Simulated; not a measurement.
# Ba6Pb2O2, PBE with spin-orbit coupling: a self-consistent calculation at fixed positions

Program: an electronic-structure code (development build), plane waves with its own PAW datasets. The cell is strained, with displaced atoms. It was generated, and needn't be a real material.

## Input

Lengths are in Å, energies in eV and positions fractional. Keys for the starting density, mixing and convergence are left out.

```yaml
crystal:
  lattice:
    - [-0.067618, 7.757162, 0.048466]
    - [7.940742, -0.067618, -0.21514]
    - [4.088695, 3.810499, -5.49669]
  atoms:
    - { symbol: Ba, position: [0.247061, 0.215004, 0.4642] }
    - { symbol: Ba, position: [0.726278, 0.811275, 0.489709] }
    - { symbol: Ba, position: [0.302932, 0.244223, 0.937386] }
    - { symbol: Ba, position: [0.226179, 0.703375, 0.065643] }
    - { symbol: Ba, position: [0.761904, 0.748694, 0.044729] }
    - { symbol: Ba, position: [0.743328, 0.252271, 0.029959] }
    - { symbol: Pb, position: [0.238709, 0.772321, 0.499953] }
    - { symbol: Pb, position: [0.789061, 0.296305, 0.448803] }
    - { symbol: O, position: [0.06774, 0.994061, 0.972372] }
    - { symbol: O, position: [0.514073, 0.53013, 0.983461] }
kpoints:
  mp_grid: { grid: [3, 3, 4], shift: [0.5, 0.0, 0.0] }
magnetization:
  noncollinear: true
  spin_orbit: true
scf:
  occupations: { method: fermi_dirac }
hamiltonian:
  pseudopotentials: { kind: paw_fr }
  xc: pbe
total_charge: 2
basis:
  ecutwfc: 420
```

## Result

- Free energy: -60776.7247 eV per cell, -6077.6725 eV per atom (its zero depends on the PAW datasets)
- Energy extrapolated to zero smearing: -60776.6134 eV per cell
- Valence electrons: 98
- k-points at the start of the run: 19
- Spin: spinor wavefunctions, with every site's spin moment under 0.01 μB

Electrons near each atom are the smooth valence density's integral over a sphere (radii in Å: Ba 1.40, Pb 1.40, O 0.95). The spheres may overlap, only waves up to 11 Å⁻¹ are summed, and the values aren't ionic charges.

| Atom | Electrons |
|---|---|
| Ba 1 | 7.36 |
| Ba 2 | 7.34 |
| Ba 3 | 7.36 |
| Ba 4 | 7.39 |
| Ba 5 | 7.34 |
| Ba 6 | 7.33 |
| Pb 7 | 12.06 |
| Pb 8 | 12.10 |
| O 9 | 5.57 |
| O 10 | 5.54 |

Long-wave Fourier components of the smooth valence density, as its integral over the cell times exp(-iG·r), in electrons:

| h k l | d, Å | Re | Im |
|---|---|---|---|
| 0 1 1 | 6.570 | -3.29 | 2.06 |
| 1 0 0 | 6.338 | 1.25 | -1.91 |
| 1 0 1 | 6.267 | 1.85 | -1.91 |
| 0 1 0 | 6.234 | 0.68 | 1.05 |
| 1 -1 0 | 5.592 | 0.25 | -5.30 |
| 1 1 1 | 5.499 | 1.73 | 3.73 |
| 0 0 1 | 5.407 | 1.26 | -7.29 |
| 1 -1 -1 | 3.982 | 17.9 | -9.17 |
| 0 2 1 | 3.965 | 17.1 | -6.19 |
| 1 1 2 | 3.914 | 21.5 | -5.93 |
| 2 0 1 | 3.878 | 18.2 | 3.60 |
| 1 1 0 | 3.800 | 17.4 | -4.87 |
| 1 -1 1 | 3.798 | 19.5 | 3.66 |
| 1 -2 -1 | 3.433 | 1.11 | -5.18 |

This state isn't known to be the ground state.
